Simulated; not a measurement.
# Rh9La3, PBE: a self-consistent calculation at fixed positions

Program: an electronic-structure code (development build), plane waves with its own PAW datasets. The cell is strained, with displaced atoms. It was generated, and needn't be a real material.

## Input

Lengths are in Å, energies in eV and positions fractional. Keys for the starting density, mixing and convergence are left out.

```yaml
crystal:
  lattice:
    - [2.839868, 4.474448, 0.092842]
    - [-2.676551, 4.380156, 0.08014]
    - [-2.709955, 1.594008, 9.322277]
  atoms:
    - { symbol: Rh, position: [0.585003, 0.834726, 0.24931] }
    - { symbol: Rh, position: [0.586963, 0.328487, 0.2432] }
    - { symbol: Rh, position: [0.087006, 0.331691, 0.247854] }
    - { symbol: Rh, position: [0.433997, 0.165321, 0.756484] }
    - { symbol: Rh, position: [0.90515, 0.676056, 0.745101] }
    - { symbol: Rh, position: [0.419187, 0.66373, 0.752896] }
    - { symbol: La, position: [0.144244, 0.716102, 0.422831] }
    - { symbol: La, position: [0.856973, 0.278009, 0.572509] }
    - { symbol: Rh, position: [0.504034, 3.6e-05, 0.498434] }
    - { symbol: Rh, position: [0.338527, 0.337634, 0.001525] }
    - { symbol: Rh, position: [0.668008, 0.658899, 0.993848] }
    - { symbol: La, position: [0.000875, 0.003983, 0.002105] }
kpoints:
  mp_grid: { grid: [4, 4, 2], shift: [0.0, 0.5, 0.5] }
magnetization:
  spin_polarized: false
scf:
  occupations: { method: fermi_dirac, width: 0.0123 }
  lower_state_search: "off"
hamiltonian:
  pseudopotentials: { kind: paw }
  xc: pbe
basis:
  ecutwfc: 420
```

## Result

- Free energy: -76381.5574 eV per cell, -6365.1298 eV per atom (its zero depends on the PAW datasets)
- Energy extrapolated to zero smearing: -76381.5534 eV per cell
- Valence electrons: 186
- k-points at the start of the run: 16
- Spin: not polarised

Electrons near each atom are the smooth valence density's integral over a sphere (radii in Å: Rh 1.40, La 1.40). The spheres may overlap, only waves up to 11 Å⁻¹ are summed, and the values aren't ionic charges.

| Atom | Electrons |
|---|---|
| Rh 1 | 16.29 |
| Rh 2 | 16.35 |
| Rh 3 | 16.26 |
| Rh 4 | 16.29 |
| Rh 5 | 16.26 |
| Rh 6 | 16.34 |
| La 7 | 8.34 |
| La 8 | 8.34 |
| Rh 9 | 16.26 |
| Rh 10 | 16.20 |
| Rh 11 | 16.20 |
| La 12 | 8.22 |

Long-wave Fourier components of the smooth valence density, as its integral over the cell times exp(-iG·r), in electrons:

| h k l | d, Å | Re | Im |
|---|---|---|---|
| 0 0 1 | 9.295 | 9.91 | -0.08 |
| 1 0 0 | 4.706 | -37.9 | 3.11 |
| 0 0 2 | 4.647 | -26.4 | 0.24 |
| 0 1 1 | 4.557 | -38.3 | -1.78 |
| 1 0 -1 | 4.469 | -8.52 | 1.12 |
| 0 1 0 | 4.353 | -9.19 | -0.39 |
| 1 1 0 | 4.343 | -33.8 | 1.87 |
| 1 1 1 | 4.262 | -8.40 | 0.48 |
| 1 0 1 | 3.971 | 3.76 | -1.98 |
| 0 1 2 | 3.873 | 5.13 | 0.10 |
| 1 1 -1 | 3.673 | 9.25 | -0.98 |
| 1 0 -2 | 3.578 | -0.57 | 0.35 |
| 1 1 2 | 3.530 | 1.52 | -2.07 |
| 0 1 -1 | 3.523 | -0.72 | -1.03 |

This state isn't known to be the ground state.
